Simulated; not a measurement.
# Br6La2In2F6, a composed functional: a self-consistent calculation at fixed positions

Program: an electronic-structure code (development build), plane waves with its own PAW datasets. The cell is a stack of two films. It was generated, and needn't be a real material.

## Input

Lengths are in Å, energies in eV and positions fractional. Keys for the starting density, mixing and convergence are left out.

```yaml
crystal:
  lattice:
    - [7.956465, 0.038977, 0.092418]
    - [0.024417, 4.964933, 0.018387]
    - [0.118545, 0.037649, 10.141217]
  atoms:
    - { symbol: Br, position: [0.307056, 0.283583, 0.556603] }
    - { symbol: Br, position: [0.544913, 0.792217, 0.362408] }
    - { symbol: Br, position: [0.454889, 0.295179, 0.127934] }
    - { symbol: Br, position: [0.099344, 0.785772, 0.072255] }
    - { symbol: Br, position: [0.865169, 0.275094, 0.257752] }
    - { symbol: Br, position: [0.960391, 0.799814, 0.503139] }
    - { symbol: La, position: [0.71475, 0.294241, 0.50922] }
    - { symbol: La, position: [0.713586, 0.812832, 0.102522] }
    - { symbol: In, position: [0.345539, 0.939791, 0.726281] }
    - { symbol: In, position: [0.837393, 0.958142, 0.730413] }
    - { symbol: F, position: [0.089717, 0.073976, 0.721231] }
    - { symbol: F, position: [0.372083, 0.154607, 0.913699] }
    - { symbol: F, position: [0.278331, 0.623328, 0.849886] }
    - { symbol: F, position: [0.591657, 0.843194, 0.724294] }
    - { symbol: F, position: [0.773093, 0.279747, 0.850951] }
    - { symbol: F, position: [0.873281, 0.752026, 0.916661] }
kpoints:
  mp_grid: { grid: [3, 4, 2], shift: [0.5, 0.5, 0.0] }
magnetization:
  spin_polarized: false
scf:
  occupations: { method: fermi_dirac, width: 0.0383 }
  lower_state_search: "off"
hamiltonian:
  pseudopotentials: { kind: paw }
  xc: { exchange: { b88: 0.3, rpw86: 0.7 }, correlation: vwn5 }
basis:
  ecutwfc: 420
```

## Result

- Free energy: -46168.0755 eV per cell, -2885.5047 eV per atom (its zero depends on the PAW datasets)
- Energy extrapolated to zero smearing: -46168.0538 eV per cell
- Valence electrons: 132
- k-points at the start of the run: 12
- Spin: not polarised

Electrons near each atom are the smooth valence density's integral over a sphere (radii in Å: Br 1.40, La 1.40, In 1.40, F 0.96). The spheres may overlap, only waves up to 11 Å⁻¹ are summed, and the values aren't ionic charges.

| Atom | Electrons |
|---|---|
| Br 1 | 6.15 |
| Br 2 | 6.15 |
| Br 3 | 6.02 |
| Br 4 | 5.96 |
| Br 5 | 6.17 |
| Br 6 | 6.13 |
| La 7 | 8.16 |
| La 8 | 8.09 |
| In 9 | 11.57 |
| In 10 | 11.66 |
| F 11 | 6.75 |
| F 12 | 6.65 |
| F 13 | 6.65 |
| F 14 | 6.77 |
| F 15 | 6.67 |
| F 16 | 6.73 |

Long-wave Fourier components of the smooth valence density, as its integral over the cell times exp(-iG·r), in electrons:

| h k l | d, Å | Re | Im |
|---|---|---|---|
| 0 0 1 | 10.139 | 6.04 | 33.8 |
| 1 0 0 | 7.955 | -3.60 | 14.4 |
| 1 0 1 | 6.330 | 9.35 | -1.13 |
| 1 0 -1 | 6.189 | -8.22 | -5.35 |
| 0 0 2 | 5.069 | -14.5 | -0.65 |
| 0 1 0 | 4.965 | 27.9 | 7.36 |
| 0 1 1 | 4.472 | -6.25 | 30.4 |
| 0 1 -1 | 4.446 | 2.31 | -15.0 |
| 1 0 2 | 4.321 | 0.58 | -0.27 |
| 1 0 -2 | 4.231 | 3.65 | 0.62 |
| 1 1 0 | 4.230 | -0.93 | 7.05 |
| 1 -1 0 | 4.194 | 4.63 | -3.53 |
| 2 0 0 | 3.977 | -16.3 | 21.6 |
| 1 1 1 | 3.930 | -3.56 | 11.4 |

This state isn't known to be the ground state.
